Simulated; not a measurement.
# O4Cl2Cd2Bi2, HSE06: a self-consistent calculation at fixed positions

Program: an electronic-structure code (development build), plane waves with its own PAW datasets. The cell matches entry 2012362 of the Crystallography Open Database, at 0.985 times its volume per atom.

## Input

Lengths are in Å, energies in eV and positions fractional. Keys for the starting density, mixing and convergence are left out.

```yaml
crystal:
  lattice:
    - [7.54893, 0.0, 0.0]
    - [0.0, 4.118494, 0.0]
    - [-1.204856, 0.0, 5.906726]
  atoms:
    - { symbol: O, position: [0.864, 0.25, 0.513] }
    - { symbol: O, position: [0.136, 0.75, 0.487] }
    - { symbol: O, position: [0.4, 0.25, 0.555] }
    - { symbol: O, position: [0.6, 0.75, 0.445] }
    - { symbol: Cl, position: [0.8182, 0.75, 0.036] }
    - { symbol: Cl, position: [0.1818, 0.25, 0.964] }
    - { symbol: Cd, position: [0.9092, 0.75, 0.6637] }
    - { symbol: Cd, position: [0.0908, 0.25, 0.3363] }
    - { symbol: Bi, position: [0.5954, 0.25, 0.3101] }
    - { symbol: Bi, position: [0.4046, 0.75, 0.6899] }
kpoints:
  mp_grid: { grid: [2, 3, 2], shift: [0, 0, 0] }
magnetization:
  spin_polarized: false
scf:
  occupations: { method: gaussian, width: 0.0325 }
hamiltonian:
  pseudopotentials: { kind: paw }
  xc: hse06
basis:
  ecutwfc: 420
```

## Result

The hybrid ran on the mesh above. Its free energy and density were then corrected to a 3×5×3 mesh, by adding the change that a PBE run showed between the two meshes.

- Free energy: -45747.5462 eV per cell, -4574.7546 eV per atom (its zero depends on the PAW datasets)
- Valence electrons: 108
- k-points at the start of the run: 8
- Spin: not polarised

Electrons near each atom are the smooth valence density's integral over a sphere (radii in Å: O 0.95, Cl 1.28, Cd 1.40, Bi 1.40). The spheres may overlap, only waves up to 11 Å⁻¹ are summed, and the values aren't ionic charges.

| Atom | Electrons |
|---|---|
| O 1 | 5.70 |
| O 2 | 5.70 |
| O 3 | 5.72 |
| O 4 | 5.72 |
| Cl 5 | 6.26 |
| Cl 6 | 6.26 |
| Cd 7 | 18.72 |
| Cd 8 | 18.72 |
| Bi 9 | 12.75 |
| Bi 10 | 12.75 |

Long-wave Fourier components of the smooth valence density, as the integral over the cell of the density times exp(-iG·r), in electrons:

| h k l | d, Å | Re | Im |
|---|---|---|---|
| 1 0 0 | 7.397 | 13.0 | 0.00 |
| 0 0 1 | 5.907 | -37.6 | 0.00 |
| 1 0 -1 | 5.144 | -2.22 | 0.00 |
| 1 0 1 | 4.222 | -3.03 | 0.00 |
| 2 0 0 | 3.698 | 15.3 | 0.00 |
| 1 1 0 | 3.598 | -12.0 | 0.00 |
| 1 -1 0 | 3.598 | 12.0 | 0.00 |
| 2 0 -1 | 3.461 | 25.3 | 0.00 |
| 0 1 1 | 3.378 | -35.2 | 0.00 |
| 0 1 -1 | 3.378 | 35.2 | 0.00 |
| 1 1 -1 | 3.215 | 4.29 | 0.00 |
| 1 -1 -1 | 3.215 | -4.29 | 0.00 |
| 1 0 -2 | 2.954 | -5.59 | 0.00 |
| 0 0 2 | 2.953 | -1.75 | 0.00 |

This state isn't known to be the ground state.
